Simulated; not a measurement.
# NaWF3, a composed functional: a self-consistent calculation at fixed positions

Program: an electronic-structure code (development build), plane waves with its own PAW datasets. The cell is a known structure type with other elements put in, at an estimated volume. It was generated, and needn't be a real material.

## Input

Lengths are in Å, energies in eV and positions fractional. Keys for the starting density, mixing and convergence are left out.

```yaml
crystal:
  lattice:
    - [3.991146, 0.0, 0.0]
    - [0.0, 3.991146, 0.0]
    - [0.0, 0.0, 3.991146]
  atoms:
    - { symbol: Na, position: [0.0, 0.0, 0.0] }
    - { symbol: W, position: [0.5, 0.5, 0.5] }
    - { symbol: F, position: [0.5, 0.5, 0.0] }
    - { symbol: F, position: [0.0, 0.5, 0.5] }
    - { symbol: F, position: [0.5, 0.0, 0.5] }
kpoints:
  mp_grid: { grid: [5, 5, 5], shift: [0.0, 0.0, 0.0] }
magnetization:
  spin_polarized: false
scf:
  occupations: { method: fermi_dirac }
  lower_state_search: "off"
hamiltonian:
  pseudopotentials: { kind: paw }
  xc: { exchange: { b88: 0.3, rpbe: 0.7 }, correlation: lyp }
basis:
  ecutwfc: 420
```

## Result

- Free energy: -14313.4047 eV per cell, -2862.6809 eV per atom (its zero depends on the PAW datasets)
- Energy extrapolated to zero smearing: -14313.3290 eV per cell
- Valence electrons: 44
- k-points at the start of the run: 10
- Spin: not polarised

Electrons near each atom are the smooth valence density's integral over a sphere (radii in Å: Na 1.40, W 1.40, F 0.96). The spheres may overlap, only waves up to 11 Å⁻¹ are summed, and the values aren't ionic charges.

| Atom | Electrons |
|---|---|
| Na 1 | 8.22 |
| W 2 | 13.17 |
| F 3 | 6.83 |
| F 4 | 6.83 |
| F 5 | 6.83 |

Long-wave Fourier components of the smooth valence density, as its integral over the cell times exp(-iG·r), in electrons:

| h k l | d, Å | Re | Im |
|---|---|---|---|
| 0 0 1 | 3.991 | -8.28 | 0.00 |
| 0 1 0 | 3.991 | -8.28 | 0.00 |
| 1 0 0 | 3.991 | -8.28 | 0.00 |
| 0 1 1 | 2.822 | 8.12 | 0.00 |
| 0 1 -1 | 2.822 | 8.12 | 0.00 |
| 1 0 1 | 2.822 | 8.12 | 0.00 |
| 1 0 -1 | 2.822 | 8.12 | 0.00 |
| 1 1 0 | 2.822 | 8.12 | 0.00 |
| 1 -1 0 | 2.822 | 8.12 | 0.00 |
| 1 1 1 | 2.304 | 14.3 | 0.00 |
| 1 1 -1 | 2.304 | 14.3 | 0.00 |
| 1 -1 1 | 2.304 | 14.3 | 0.00 |
| 1 -1 -1 | 2.304 | 14.3 | 0.00 |
| 0 0 2 | 1.996 | 21.2 | 0.00 |

This state isn't known to be the ground state.
